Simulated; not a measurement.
# Na4O8Cr2, PBE +U: a self-consistent calculation at fixed positions

Program: an electronic-structure code (development build), plane waves with its own PAW datasets. The cell is a slab in vacuum. It was generated, and needn't be a real material.

## Input

Lengths are in Å, energies in eV and positions fractional. Keys for the starting density, mixing and convergence are left out.

```yaml
crystal:
  lattice:
    - [5.535568, 0.0, 0.0]
    - [-0.001745, 7.256092, 0.0]
    - [0.0, 0.0, 20.64483548]
  atoms:
    - { symbol: Na, position: [0.176025, 0.752489, 0.57438155] }
    - { symbol: Na, position: [0.266756, 0.256161, 0.42416206] }
    - { symbol: O, position: [0.618146, 0.747972, 0.57423185] }
    - { symbol: O, position: [0.801414, 0.252661, 0.42640754] }
    - { symbol: O, position: [0.505316, 0.252125, 0.55465349] }
    - { symbol: O, position: [0.925334, 0.753921, 0.44471897] }
    - { symbol: O, position: [0.070571, 0.449409, 0.55841709] }
    - { symbol: O, position: [0.363516, 0.936504, 0.43665132] }
    - { symbol: O, position: [0.347356, 0.567091, 0.43905326] }
    - { symbol: O, position: [0.090156, 0.068507, 0.56095943] }
    - { symbol: Na, position: [0.710898, 0.997126, 0.49929295] }
    - { symbol: Na, position: [0.717458, 0.496031, 0.49788392] }
    - { symbol: Cr, position: [0.215322, 0.752304, 0.41172525], spin: 3.0 }
    - { symbol: Cr, position: [0.219006, 0.266288, 0.58827475], spin: 3.0 }
kpoints:
  mp_grid: { grid: [3, 3, 1], shift: [0.0, 0.0, 0.0] }
magnetization:
  spin_polarized: true
scf:
  occupations: { method: fermi_dirac, width: 0.0657 }
hamiltonian:
  pseudopotentials: { kind: paw }
  xc: pbe
  hubbard:
    projectors: all-electron-ortho-atomic
    sites: [{ species: Cr, l: d, u_eff: 5.25 }]
efield:
  axis: 3
  dipole_correction: true
basis:
  ecutwfc: 420
```

## Result

- Free energy: -17226.1687 eV per cell, -1230.4406 eV per atom (its zero depends on the PAW datasets)
- Energy extrapolated to zero smearing: -17226.1453 eV per cell
- Valence electrons: 112
- k-points at the start of the run: 5
- Spin: collinear
- Total spin moment of the cell: about 0.0 μB

Electrons near each atom are the smooth valence density's integral over a sphere (radii in Å: Na 1.40, O 0.95, Cr 1.40). The spheres may overlap, only waves up to 11 Å⁻¹ are summed, and the values aren't ionic charges. The spin moments are the program's own, from other spheres that don't overlap.

| Atom | Electrons | Spin moment, μB |
|---|---|---|
| Na 1 | 8.26 | 0.00 |
| Na 2 | 8.22 | 0.00 |
| O 3 | 5.30 | -1.02 |
| O 4 | 5.31 | -0.98 |
| O 5 | 5.57 | -0.36 |
| O 6 | 5.56 | -0.33 |
| O 7 | 5.64 | -0.26 |
| O 8 | 5.66 | -0.22 |
| O 9 | 5.69 | -0.21 |
| O 10 | 5.61 | -0.30 |
| Na 11 | 8.33 | 0.00 |
| Na 12 | 8.36 | 0.00 |
| Cr 13 | 15.45 | 1.26 |
| Cr 14 | 15.10 | 1.48 |

Long-wave Fourier components of the smooth valence density, as its integral over the cell times exp(-iG·r), in electrons:

| h k l | d, Å | Re | Im |
|---|---|---|---|
| 0 0 1 | 20.645 | -101 | -0.39 |
| 0 0 2 | 10.322 | 72.8 | 0.65 |
| 0 1 0 | 7.256 | -1.57 | 0.40 |
| 0 0 3 | 6.882 | -34.3 | -0.70 |
| 0 1 1 | 6.846 | 9.06 | -1.00 |
| 0 1 -1 | 6.846 | -6.24 | 0.31 |
| 0 1 2 | 5.936 | -13.7 | 1.28 |
| 0 1 -2 | 5.936 | 11.8 | -0.87 |
| 1 0 0 | 5.536 | 3.95 | -24.8 |
| 1 0 1 | 5.347 | -3.18 | 21.5 |
| 1 0 -1 | 5.347 | -2.93 | 18.0 |
| 0 0 4 | 5.161 | -3.52 | 0.52 |
| 0 1 3 | 4.993 | 14.4 | -1.12 |
| 0 1 -3 | 4.993 | -13.5 | 1.12 |

This state isn't known to be the ground state.
